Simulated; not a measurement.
# BrCl6Cs2, r2SCAN: a self-consistent calculation at fixed positions

Program: an electronic-structure code (development build), plane waves with its own PAW datasets. The cell is a known structure type with other elements put in, at an estimated volume. It was generated, and needn't be a real material.

## Input

Lengths are in Å, energies in eV and positions fractional. Keys for the starting density, mixing and convergence are left out.

```yaml
crystal:
  lattice:
    - [7.565658, 0.0, 0.0]
    - [-3.782829, 6.552055, 0.0]
    - [0.0, 0.0, 5.999664]
  atoms:
    - { symbol: Br, position: [0.0, 0.0, 0.0] }
    - { symbol: Cl, position: [0.178, 0.822, 0.256] }
    - { symbol: Cl, position: [0.178, 0.356, 0.256] }
    - { symbol: Cl, position: [0.644, 0.822, 0.256] }
    - { symbol: Cl, position: [0.822, 0.178, 0.744] }
    - { symbol: Cl, position: [0.356, 0.178, 0.744] }
    - { symbol: Cl, position: [0.822, 0.644, 0.744] }
    - { symbol: Cs, position: [0.3333, 0.6667, 0.75] }
    - { symbol: Cs, position: [0.6667, 0.3333, 0.25] }
kpoints:
  mp_grid: { grid: [3, 3, 3], shift: [0.0, 0.0, 0.5] }
magnetization:
  spin_polarized: false
scf:
  occupations: { method: fermi_dirac }
  lower_state_search: "off"
hamiltonian:
  pseudopotentials: { kind: paw }
  xc: r2scan
basis:
  ecutwfc: 500
```

## Result

- Free energy: -20673.3008 eV per cell, -2297.0334 eV per atom (its zero depends on the PAW datasets)
- Energy extrapolated to zero smearing: -20673.2203 eV per cell
- Valence electrons: 67
- k-points at the start of the run: 10
- Spin: not polarised

Electrons near each atom are the smooth valence density's integral over a sphere (radii in Å: Br 1.40, Cl 1.28, Cs 1.40). The spheres may overlap, only waves up to 11 Å⁻¹ are summed, and the values aren't ionic charges.

| Atom | Electrons |
|---|---|
| Br 1 | 5.57 |
| Cl 2 | 6.03 |
| Cl 3 | 6.03 |
| Cl 4 | 6.03 |
| Cl 5 | 6.03 |
| Cl 6 | 6.03 |
| Cl 7 | 6.03 |
| Cs 8 | 6.67 |
| Cs 9 | 6.67 |

Long-wave Fourier components of the smooth valence density, as its integral over the cell times exp(-iG·r), in electrons:

| h k l | d, Å | Re | Im |
|---|---|---|---|
| 1 0 0 | 6.552 | 1.87 | 0.00 |
| 0 1 0 | 6.552 | 1.87 | 0.00 |
| 1 -1 0 | 6.552 | 1.86 | 0.00 |
| 0 0 1 | 6.000 | 4.01 | 0.00 |
| 1 0 1 | 4.425 | 2.74 | 0.00 |
| 1 0 -1 | 4.425 | 5.43 | 0.00 |
| 0 1 1 | 4.425 | 5.43 | 0.00 |
| 0 1 -1 | 4.425 | 2.74 | 0.00 |
| 1 -1 1 | 4.425 | 5.43 | 0.00 |
| 1 -1 -1 | 4.425 | 2.73 | 0.00 |
| 1 1 0 | 3.783 | 3.57 | 0.00 |
| 2 -1 0 | 3.783 | 3.57 | 0.00 |
| 1 -2 0 | 3.783 | 3.57 | 0.00 |
| 2 0 0 | 3.276 | -11.9 | 0.00 |

This state isn't known to be the ground state.
